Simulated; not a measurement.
# Lu2Ni4Ag2Al4, a composed functional: a self-consistent calculation at fixed positions

Program: an electronic-structure code (development build), plane waves with its own PAW datasets. The cell is a stack of two films. It was generated, and needn't be a real material.

## Input

Lengths are in Å, energies in eV and positions fractional. Keys for the starting density, mixing and convergence are left out.

```yaml
crystal:
  lattice:
    - [5.003641, -0.005024, 0.015118]
    - [2.49747, 4.319214, 0.003162]
    - [0.026073, -0.008756, 8.604776]
  atoms:
    - { symbol: Lu, position: [0.868055, 0.956896, 0.088774] }
    - { symbol: Lu, position: [0.220902, 0.277895, 0.208167] }
    - { symbol: Ni, position: [0.700496, 0.772215, 0.396383] }
    - { symbol: Ni, position: [0.184997, 0.788547, 0.397092] }
    - { symbol: Ni, position: [0.524953, 0.617667, 0.149285] }
    - { symbol: Ni, position: [0.68675, 0.279368, 0.393579] }
    - { symbol: Ag, position: [0.181636, 0.000768, 0.751919] }
    - { symbol: Ag, position: [0.531702, 0.302224, 0.86544] }
    - { symbol: Al, position: [0.688097, 0.475309, 0.580988] }
    - { symbol: Al, position: [0.850804, 0.646659, 0.797934] }
    - { symbol: Al, position: [0.695944, 0.984383, 0.577073] }
    - { symbol: Al, position: [0.183323, 0.470898, 0.57853] }
kpoints:
  mp_grid: { grid: [4, 4, 2], shift: [0.0, 0.0, 0.0] }
magnetization:
  spin_polarized: false
scf:
  occupations: { method: fermi_dirac }
  lower_state_search: "off"
hamiltonian:
  pseudopotentials: { kind: paw }
  xc:
    exchange: { pbe: { weight: 1.0, kappa: 0.878, mu: 0.2479 } }
    correlation: pbe
basis:
  ecutwfc: 420
```

## Result

- Free energy: -70347.0529 eV per cell, -5862.2544 eV per atom (its zero depends on the PAW datasets)
- Energy extrapolated to zero smearing: -70346.9445 eV per cell
- Valence electrons: 172
- k-points at the start of the run: 20
- Spin: not polarised

Electrons near each atom are the smooth valence density's integral over a sphere (radii in Å: Lu 1.40, Ni 1.38, Ag 1.40, Al 1.40). The spheres may overlap, only waves up to 11 Å⁻¹ are summed, and the values aren't ionic charges.

| Atom | Electrons |
|---|---|
| Lu 1 | 23.03 |
| Lu 2 | 22.94 |
| Ni 3 | 18.32 |
| Ni 4 | 17.89 |
| Ni 5 | 17.58 |
| Ni 6 | 18.35 |
| Ag 7 | 18.11 |
| Ag 8 | 18.20 |
| Al 9 | 3.58 |
| Al 10 | 2.37 |
| Al 11 | 3.67 |
| Al 12 | 2.70 |

Long-wave Fourier components of the smooth valence density, as its integral over the cell times exp(-iG·r), in electrons:

| h k l | d, Å | Re | Im |
|---|---|---|---|
| 0 0 1 | 8.605 | 1.44 | -43.6 |
| 1 0 0 | 4.334 | -10.9 | 4.00 |
| 1 1 0 | 4.327 | 26.0 | 9.54 |
| 0 1 0 | 4.322 | 15.8 | -2.63 |
| 0 0 2 | 4.302 | -17.2 | 14.8 |
| 1 0 1 | 3.881 | 7.47 | -1.44 |
| 1 1 1 | 3.872 | 6.48 | 20.2 |
| 0 1 -1 | 3.865 | -6.99 | -25.7 |
| 1 0 -1 | 3.861 | -12.1 | -2.06 |
| 1 1 -1 | 3.859 | -3.43 | 5.00 |
| 0 1 1 | 3.859 | 14.7 | -4.71 |
| 1 0 2 | 3.063 | -8.53 | 19.0 |
| 1 1 2 | 3.057 | 3.92 | 34.4 |
| 0 1 -2 | 3.052 | -1.81 | 23.9 |

This state isn't known to be the ground state.
